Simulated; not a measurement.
# TbS2Na, PBEsol with spin-orbit coupling: a self-consistent calculation at fixed positions

Program: an electronic-structure code (development build), plane waves with its own PAW datasets. The cell is a known structure type with other elements put in, then strained and with its atoms displaced. It was generated, and needn't be a real material.

## Input

Lengths are in Å, energies in eV and positions fractional. Keys for the starting density, mixing and convergence are left out.

```yaml
crystal:
  lattice:
    - [1.988979, 3.434566, -0.003685]
    - [-1.988201, 3.434117, 0.002036]
    - [-0.009825, -2.29115, 6.601521]
  atoms:
    - { symbol: Tb, position: [0.078634, 0.948464, 0.02076], spin: 6, spin_axis: [-0.00141, -0.32788, 0.94472] }
    - { symbol: S, position: [0.232511, 0.338783, 0.78976] }
    - { symbol: S, position: [0.78926, 0.761209, 0.245101] }
    - { symbol: Na, position: [0.472171, 0.515845, 0.510567] }
kpoints:
  mp_grid: { grid: [5, 5, 3], shift: [0.5, 0.5, 0.0] }
magnetization:
  noncollinear: true
  spin_orbit: true
scf:
  occupations: { method: fermi_dirac }
hamiltonian:
  pseudopotentials: { kind: paw_fr }
  xc: pbesol
basis:
  ecutwfc: 420
```

## Result

- Free energy: -13100.6679 eV per cell, -3275.1670 eV per atom (its zero depends on the PAW datasets)
- Energy extrapolated to zero smearing: -13100.5692 eV per cell
- Valence electrons: 40
- k-points at the start of the run: 75
- Spin: spinor wavefunctions
- Total spin moment of the cell: about (-3.8, 2.7, 3.7) μB

Electrons near each atom are the smooth valence density's integral over a sphere (radii in Å: Tb 1.40, S 1.32, Na 1.40). The spheres may overlap, only waves up to 11 Å⁻¹ are summed, and the values aren't ionic charges. The spin moments are the program's own, under a smooth weight round each atom that overlaps its neighbours', so an atom can show some of a neighbour's spin and they needn't add up to the total.

| Atom | Electrons | Spin moment (x, y, z), μB |
|---|---|---|
| Tb 1 | 16.86 | -3.58, 2.54, 3.51 |
| S 2 | 5.43 | -0.03, 0.02, 0.03 |
| S 3 | 5.41 | -0.01, 0.01, 0.01 |
| Na 4 | 8.29 | 0.00, 0.00, 0.00 |

Long-wave Fourier components of the smooth valence density, as its integral over the cell times exp(-iG·r), in electrons:

| h k l | d, Å | Re | Im |
|---|---|---|---|
| 0 0 1 | 6.601 | 9.74 | -1.78 |
| 0 1 0 | 3.392 | 3.42 | 5.21 |
| 1 0 0 | 3.390 | 5.34 | -7.26 |
| 1 1 -1 | 3.384 | 5.15 | -1.35 |
| 0 0 2 | 3.300 | 12.9 | -2.80 |
| 1 0 -1 | 3.254 | 12.3 | -2.97 |
| 0 1 -1 | 3.248 | 11.9 | 6.43 |
| 1 1 0 | 3.244 | 13.2 | 0.77 |
| 0 1 1 | 2.829 | 21.1 | -0.82 |
| 1 0 1 | 2.822 | 20.1 | -6.55 |
| 1 1 -2 | 2.822 | 21.9 | 1.55 |
| 1 0 -2 | 2.602 | 2.19 | -4.56 |
| 0 1 -2 | 2.595 | 2.09 | 5.50 |
| 1 1 1 | 2.594 | 2.73 | -2.65 |

This state isn't known to be the ground state. An open f shell has many self-consistent states, and a run often ends in a higher one.
